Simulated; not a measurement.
# NiAl15As16, PBE +U: a self-consistent calculation at fixed positions

Program: an electronic-structure code (development build), plane waves with its own PAW datasets. The cell is a crystal's, with a point defect. It was generated, and needn't be a real material.

## Input

Lengths are in Å, energies in eV and positions fractional. Keys for the starting density, mixing and convergence are left out.

```yaml
crystal:
  lattice:
    - [-5.69316036, 5.69316036, 5.69316036]
    - [5.69316036, -5.69316036, 5.69316036]
    - [5.69316036, 5.69316036, -5.69316036]
  atoms:
    - { symbol: Ni, position: [0.0, 0.0, 0.0], spin: 2.0 }
    - { symbol: Al, position: [0.0, 0.25, 0.75] }
    - { symbol: Al, position: [0.0, 0.5, 0.5] }
    - { symbol: Al, position: [0.0, 0.75, 0.25] }
    - { symbol: Al, position: [0.25, 0.0, 0.75] }
    - { symbol: Al, position: [0.25, 0.25, 0.5] }
    - { symbol: Al, position: [0.25, 0.5, 0.25] }
    - { symbol: Al, position: [0.25, 0.75, 0.0] }
    - { symbol: Al, position: [0.5, 0.0, 0.5] }
    - { symbol: Al, position: [0.5, 0.25, 0.25] }
    - { symbol: Al, position: [0.5, 0.5, 0.0] }
    - { symbol: Al, position: [0.5, 0.75, 0.75] }
    - { symbol: Al, position: [0.75, 0.0, 0.25] }
    - { symbol: Al, position: [0.75, 0.25, 0.0] }
    - { symbol: Al, position: [0.75, 0.5, 0.75] }
    - { symbol: Al, position: [0.75, 0.75, 0.5] }
    - { symbol: As, position: [0.25, 0.25, 0.25] }
    - { symbol: As, position: [0.25, 0.5, 0.0] }
    - { symbol: As, position: [0.25, 0.75, 0.75] }
    - { symbol: As, position: [0.25, 0.0, 0.5] }
    - { symbol: As, position: [0.5, 0.25, 0.0] }
    - { symbol: As, position: [0.5, 0.5, 0.75] }
    - { symbol: As, position: [0.5, 0.75, 0.5] }
    - { symbol: As, position: [0.5, 0.0, 0.25] }
    - { symbol: As, position: [0.75, 0.25, 0.75] }
    - { symbol: As, position: [0.75, 0.5, 0.5] }
    - { symbol: As, position: [0.75, 0.75, 0.25] }
    - { symbol: As, position: [0.75, 0.0, 0.0] }
    - { symbol: As, position: [0.0, 0.25, 0.5] }
    - { symbol: As, position: [0.0, 0.5, 0.25] }
    - { symbol: As, position: [0.0, 0.75, 0.0] }
    - { symbol: As, position: [0.0, 0.0, 0.75] }
kpoints:
  mp_grid: { grid: [3, 3, 3], shift: [0.0, 0.0, 0.0] }
magnetization:
  spin_polarized: true
scf:
  occupations: { method: fermi_dirac, width: 0.0719 }
hamiltonian:
  pseudopotentials: { kind: paw }
  xc: pbe
  hubbard:
    projectors: all-electron-ortho-atomic
    sites: [{ species: Ni, l: d, u_eff: 6.05 }]
basis:
  ecutwfc: 420
total_charge: -1
```

## Result

- Free energy: -91605.1573 eV per cell, -2862.6612 eV per atom (its zero depends on the PAW datasets)
- Energy extrapolated to zero smearing: -91605.1119 eV per cell
- Valence electrons: 304
- k-points at the start of the run: 14 (the crystal's symmetry wasn't imposed)
- Spin: collinear

Electrons near each atom are the smooth valence density's integral over a sphere (radii in Å: Ni 1.38, Al 1.40, As 1.40). The spheres may overlap, only waves up to 11 Å⁻¹ are summed, and the values aren't ionic charges. The spin moments are the program's own, from other spheres that don't overlap.

| Atom | Electrons | Spin moment, μB |
|---|---|---|
| Ni 1 | 17.45 | 1.00 |
| Al 2 | 2.20 | 0.00 |
| Al 3 | 2.21 | 0.00 |
| Al 4 | 2.20 | 0.00 |
| Al 5 | 2.20 | 0.00 |
| Al 6 | 2.20 | 0.00 |
| Al 7 | 2.20 | 0.00 |
| Al 8 | 2.20 | 0.00 |
| Al 9 | 2.21 | 0.00 |
| Al 10 | 2.20 | 0.00 |
| Al 11 | 2.21 | 0.00 |
| Al 12 | 2.20 | 0.00 |
| Al 13 | 2.20 | 0.00 |
| Al 14 | 2.20 | 0.00 |
| Al 15 | 2.20 | 0.00 |
| Al 16 | 2.20 | 0.00 |
| As 17 | 14.27 | -0.01 |
| As 18 | 14.32 | 0.00 |
| As 19 | 14.32 | 0.00 |
| As 20 | 14.32 | 0.00 |
| As 21 | 14.32 | 0.00 |
| As 22 | 14.32 | 0.00 |
| As 23 | 14.32 | 0.00 |
| As 24 | 14.32 | 0.00 |
| As 25 | 14.32 | 0.00 |
| As 26 | 14.32 | 0.00 |
| As 27 | 14.32 | 0.00 |
| As 28 | 14.25 | 0.02 |
| As 29 | 14.32 | 0.00 |
| As 30 | 14.32 | 0.00 |
| As 31 | 14.25 | 0.02 |
| As 32 | 14.25 | 0.02 |

Eigenvalues of the Hubbard occupation matrices (spin up; spin down):

- Ni 1 3d: 0.97 0.97 0.98 0.99 0.99; 0.06 0.92 0.92 0.98 0.98

Long-wave Fourier components of the smooth valence density, as its integral over the cell times exp(-iG·r), in electrons:

| h k l | d, Å | Re | Im |
|---|---|---|---|
| 0 0 1 | 8.051 | 14.9 | -0.02 |
| 0 1 0 | 8.051 | 14.9 | -0.02 |
| 0 1 -1 | 8.051 | 14.9 | 0.00 |
| 1 0 0 | 8.051 | 14.9 | -0.02 |
| 1 0 -1 | 8.051 | 14.9 | 0.00 |
| 1 -1 0 | 8.051 | 14.9 | 0.00 |
| 1 1 -1 | 5.693 | 14.6 | -0.03 |
| 1 -1 1 | 5.693 | 14.6 | -0.03 |
| 1 -1 -1 | 5.693 | 14.6 | 0.03 |
| 0 2 -1 | 4.648 | 14.4 | -0.10 |
| 1 1 0 | 4.648 | 14.4 | 0.03 |
| 1 1 -2 | 4.648 | 14.4 | 0.05 |
| 2 0 -1 | 4.648 | 14.4 | -0.10 |
| 0 1 1 | 4.648 | 14.4 | 0.03 |

This state isn't known to be the ground state.
